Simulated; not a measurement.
# S2LaNa, r2SCAN: a self-consistent calculation at fixed positions

Program: an electronic-structure code (development build), plane waves with its own PAW datasets. The cell is a known structure type with other elements put in, then strained and with its atoms displaced. It was generated, and needn't be a real material.

## Input

Lengths are in Å, energies in eV and positions fractional. Keys for the starting density, mixing and convergence are left out.

```yaml
crystal:
  lattice:
    - [4.145065, -0.089818, 0.073896]
    - [-2.150318, 3.624347, -0.035255]
    - [-1.972467, 1.241388, 7.051334]
  atoms:
    - { symbol: S, position: [0.266578, 0.774302, 0.797473] }
    - { symbol: S, position: [0.753665, 0.228868, 0.224547] }
    - { symbol: La, position: [0.987865, 0.002468, 0.002368] }
    - { symbol: Na, position: [0.530396, 0.483186, 0.50784] }
kpoints:
  mp_grid: { grid: [5, 5, 3], shift: [0.5, 0.5, 0.0] }
magnetization:
  spin_polarized: false
scf:
  occupations: { method: fermi_dirac }
  lower_state_search: "off"
hamiltonian:
  pseudopotentials: { kind: paw }
  xc: r2scan
basis:
  ecutwfc: 500
```

## Result

- Free energy: -9573.0467 eV per cell, -2393.2617 eV per atom (its zero depends on the PAW datasets)
- Energy extrapolated to zero smearing: -9573.0467 eV per cell
- Valence electrons: 32
- k-points at the start of the run: 38
- Spin: not polarised

Electrons near each atom are the smooth valence density's integral over a sphere (radii in Å: S 1.32, La 1.40, Na 1.40). The spheres may overlap, only waves up to 11 Å⁻¹ are summed, and the values aren't ionic charges.

| Atom | Electrons |
|---|---|
| S 1 | 5.44 |
| S 2 | 5.40 |
| La 3 | 8.23 |
| Na 4 | 8.15 |

Long-wave Fourier components of the smooth valence density, as its integral over the cell times exp(-iG·r), in electrons:

| h k l | d, Å | Re | Im |
|---|---|---|---|
| 0 0 1 | 7.084 | 2.96 | 0.08 |
| 1 -1 -1 | 3.582 | -4.07 | 2.26 |
| 0 0 2 | 3.542 | 6.00 | 0.02 |
| 0 1 0 | 3.526 | -0.93 | -0.83 |
| 1 0 0 | 3.488 | -2.20 | 1.74 |
| 1 -1 0 | 3.487 | 4.91 | -1.23 |
| 0 1 1 | 3.392 | 5.69 | 0.73 |
| 1 0 -1 | 3.309 | 5.28 | -0.58 |
| 1 0 1 | 2.976 | 15.5 | -2.03 |
| 1 -1 -2 | 2.968 | 14.8 | -0.46 |
| 0 1 -1 | 2.964 | 15.8 | 1.33 |
| 1 -1 1 | 2.813 | -3.16 | 2.57 |
| 0 1 2 | 2.740 | -5.55 | 0.17 |
| 1 0 -2 | 2.669 | -4.84 | 0.81 |

This state isn't known to be the ground state.
